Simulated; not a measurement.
# P8Pa6, a composed functional: a self-consistent calculation at fixed positions

Program: an electronic-structure code (development build), plane waves with its own PAW datasets. The cell is strained, with displaced atoms. It was generated, and needn't be a real material.

## Input

Lengths are in Å, energies in eV and positions fractional. Keys for the starting density, mixing and convergence are left out.

```yaml
crystal:
  lattice:
    - [-4.038703, 4.143463, 4.263125]
    - [4.152479, -4.06577, 4.299208]
    - [4.035847, 4.062914, -4.185431]
  atoms:
    - { symbol: P, position: [0.161693, 0.164052, 0.161323] }
    - { symbol: P, position: [0.830238, 0.501703, 0.993514] }
    - { symbol: P, position: [0.50545, 0.009557, 0.334739] }
    - { symbol: P, position: [0.004263, 0.832248, 0.501398] }
    - { symbol: P, position: [0.342622, 0.503094, 0.006192] }
    - { symbol: P, position: [0.666531, 0.673457, 0.670513] }
    - { symbol: P, position: [0.008941, 0.340557, 0.503214] }
    - { symbol: P, position: [0.501215, 0.001202, 0.832296] }
    - { symbol: Pa, position: [0.25055, 0.615591, 0.375603] }
    - { symbol: Pa, position: [0.370838, 0.248083, 0.624786] }
    - { symbol: Pa, position: [0.750326, 0.883891, 0.124512] }
    - { symbol: Pa, position: [0.123067, 0.751479, 0.875817] }
    - { symbol: Pa, position: [0.627427, 0.379414, 0.256061] }
    - { symbol: Pa, position: [0.884697, 0.12804, 0.757159] }
kpoints:
  mp_grid: { grid: [3, 3, 3], shift: [0.0, 0.0, 0.0] }
magnetization:
  spin_polarized: false
scf:
  occupations: { method: fermi_dirac }
  lower_state_search: "off"
hamiltonian:
  pseudopotentials: { kind: paw }
  xc: { exchange: b88, correlation: lyp }
basis:
  ecutwfc: 420
```

## Result

- Free energy: -88173.2401 eV per cell, -6298.0886 eV per atom (its zero depends on the PAW datasets)
- Energy extrapolated to zero smearing: -88172.8920 eV per cell
- Valence electrons: 118
- k-points at the start of the run: 14
- Spin: not polarised

Electrons near each atom are the smooth valence density's integral over a sphere (radii in Å: P 1.39, Pa 1.40). The spheres may overlap, only waves up to 11 Å⁻¹ are summed, and the values aren't ionic charges.

| Atom | Electrons |
|---|---|
| P 1 | 4.85 |
| P 2 | 4.76 |
| P 3 | 4.78 |
| P 4 | 4.79 |
| P 5 | 4.81 |
| P 6 | 4.82 |
| P 7 | 4.83 |
| P 8 | 4.79 |
| Pa 9 | 9.76 |
| Pa 10 | 9.77 |
| Pa 11 | 9.77 |
| Pa 12 | 9.76 |
| Pa 13 | 9.75 |
| Pa 14 | 9.75 |

Long-wave Fourier components of the smooth valence density, as the integral over the cell of the density times exp(-iG·r), in electrons:

| h k l | d, Å | Re | Im |
|---|---|---|---|
| 0 1 0 | 5.998 | -0.12 | -0.71 |
| 1 0 0 | 5.979 | 0.61 | -0.36 |
| 0 1 -1 | 5.869 | 1.68 | -0.25 |
| 1 0 -1 | 5.837 | -0.02 | 0.04 |
| 1 -1 0 | 5.798 | 0.99 | 0.67 |
| 0 0 1 | 5.792 | 0.23 | 0.27 |
| 1 1 -1 | 4.279 | -0.10 | 0.19 |
| 1 -1 1 | 4.103 | 0.52 | 0.62 |
| 1 -1 -1 | 4.093 | -0.45 | 0.12 |
| 1 1 0 | 3.496 | 4.44 | 12.5 |
| 0 2 -1 | 3.453 | -4.38 | 13.6 |
| 2 0 -1 | 3.433 | 5.06 | -12.2 |
| 0 1 1 | 3.406 | 4.95 | 12.4 |
| 1 0 1 | 3.406 | 5.00 | 13.0 |

This state isn't known to be the ground state.
